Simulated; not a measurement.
# Cs4Ge8S8Pt6Al6, r2SCAN: a self-consistent calculation at fixed positions

Program: an electronic-structure code (development build), plane waves with its own PAW datasets. The cell is a stack of two films. It was generated, and needn't be a real material.

## Input

Lengths are in Å, energies in eV and positions fractional. Keys for the starting density, mixing and convergence are left out.

```yaml
crystal:
  lattice:
    - [6.940699, 0.023624, -0.048718]
    - [3.494446, 7.378767, 0.253199]
    - [-0.102427, 0.572075, 14.985763]
  atoms:
    - { symbol: Cs, position: [0.164975, 0.321876, 0.326762] }
    - { symbol: Cs, position: [0.468813, 0.758107, 0.269135] }
    - { symbol: Cs, position: [0.790279, 0.10699, 0.118201] }
    - { symbol: Cs, position: [0.87729, 0.95847, 0.49138] }
    - { symbol: Ge, position: [0.016847, 0.660021, 0.060231] }
    - { symbol: Ge, position: [0.648816, 0.418235, 0.519023] }
    - { symbol: S, position: [0.975857, 0.753765, 0.240029] }
    - { symbol: S, position: [0.682705, 0.324883, 0.366971] }
    - { symbol: S, position: [0.340927, 0.011293, 0.518778] }
    - { symbol: S, position: [0.316781, 0.043296, 0.094222] }
    - { symbol: S, position: [0.336766, 0.475071, 0.074758] }
    - { symbol: S, position: [0.805052, 0.581338, 0.522887] }
    - { symbol: S, position: [0.313798, 0.570762, 0.519706] }
    - { symbol: S, position: [0.842059, 0.50184, 0.077839] }
    - { symbol: Ge, position: [0.823182, 0.29246, 0.655324] }
    - { symbol: Ge, position: [0.803189, 0.308339, 0.850183] }
    - { symbol: Ge, position: [0.170194, 0.652699, 0.657037] }
    - { symbol: Ge, position: [0.114175, 0.656338, 0.856272] }
    - { symbol: Ge, position: [0.50325, 0.998819, 0.743043] }
    - { symbol: Ge, position: [0.499318, 0.98874, 0.934069] }
    - { symbol: Pt, position: [0.749644, 0.728813, 0.659622] }
    - { symbol: Pt, position: [0.727383, 0.746339, 0.848216] }
    - { symbol: Pt, position: [0.252776, 0.994966, 0.648805] }
    - { symbol: Pt, position: [0.239585, 0.988248, 0.843786] }
    - { symbol: Pt, position: [0.493362, 0.230827, 0.649774] }
    - { symbol: Pt, position: [0.489945, 0.250891, 0.840257] }
    - { symbol: Al, position: [0.067051, 0.387913, 0.757187] }
    - { symbol: Al, position: [0.073083, 0.400909, 0.950003] }
    - { symbol: Al, position: [0.916137, 0.002795, 0.755325] }
    - { symbol: Al, position: [0.898788, 0.970153, 0.949047] }
    - { symbol: Al, position: [0.492864, 0.567392, 0.753492] }
    - { symbol: Al, position: [0.500954, 0.568624, 0.943604] }
kpoints:
  mp_grid: { grid: [3, 3, 2], shift: [0.0, 0.5, 0.0] }
magnetization:
  spin_polarized: false
scf:
  occupations: { method: fermi_dirac }
  lower_state_search: "off"
hamiltonian:
  pseudopotentials: { kind: paw }
  xc: r2scan
basis:
  ecutwfc: 500
```

## Result

- Free energy: -142880.3367 eV per cell, -4465.0105 eV per atom (its zero depends on the PAW datasets)
- Energy extrapolated to zero smearing: -142880.1181 eV per cell
- Valence electrons: 322
- k-points at the start of the run: 10
- Spin: not polarised

Electrons near each atom are the smooth valence density's integral over a sphere (radii in Å: Cs 1.40, Ge 1.40, S 1.32, Pt 1.40, Al 1.40). The spheres may overlap, only waves up to 11 Å⁻¹ are summed, and the values aren't ionic charges.

| Atom | Electrons |
|---|---|
| Cs 1 | 6.68 |
| Cs 2 | 6.70 |
| Cs 3 | 6.75 |
| Cs 4 | 6.74 |
| Ge 5 | 13.37 |
| Ge 6 | 13.63 |
| S 7 | 5.16 |
| S 8 | 5.23 |
| S 9 | 5.54 |
| S 10 | 5.10 |
| S 11 | 5.46 |
| S 12 | 5.55 |
| S 13 | 5.48 |
| S 14 | 5.42 |
| Ge 15 | 13.11 |
| Ge 16 | 13.18 |
| Ge 17 | 12.94 |
| Ge 18 | 13.08 |
| Ge 19 | 13.94 |
| Ge 20 | 13.36 |
| Pt 21 | 16.97 |
| Pt 22 | 17.15 |
| Pt 23 | 17.36 |
| Pt 24 | 17.21 |
| Pt 25 | 17.03 |
| Pt 26 | 17.14 |
| Al 27 | 1.88 |
| Al 28 | 1.90 |
| Al 29 | 2.03 |
| Al 30 | 1.91 |
| Al 31 | 1.98 |
| Al 32 | 1.76 |

Long-wave Fourier components of the smooth valence density, as its integral over the cell times exp(-iG·r), in electrons:

| h k l | d, Å | Re | Im |
|---|---|---|---|
| 0 0 1 | 14.953 | 6.81 | 120 |
| 0 0 2 | 7.476 | -22.0 | -10.3 |
| 0 1 0 | 7.351 | 12.2 | 4.60 |
| 0 1 1 | 6.804 | 16.3 | 40.0 |
| 0 1 -1 | 6.407 | 6.85 | -11.8 |
| 1 1 0 | 6.294 | -22.3 | 7.91 |
| 1 0 0 | 6.258 | -23.7 | 12.1 |
| 1 0 -1 | 5.868 | 14.1 | 20.1 |
| 1 1 1 | 5.842 | -24.0 | -1.65 |
| 1 1 -1 | 5.761 | -29.2 | 32.9 |
| 1 0 1 | 5.682 | 6.21 | -36.6 |
| 0 1 2 | 5.452 | -15.2 | 7.78 |
| 0 1 -2 | 5.054 | -26.3 | -7.41 |
| 0 0 3 | 4.984 | -9.17 | 19.9 |

This state isn't known to be the ground state.
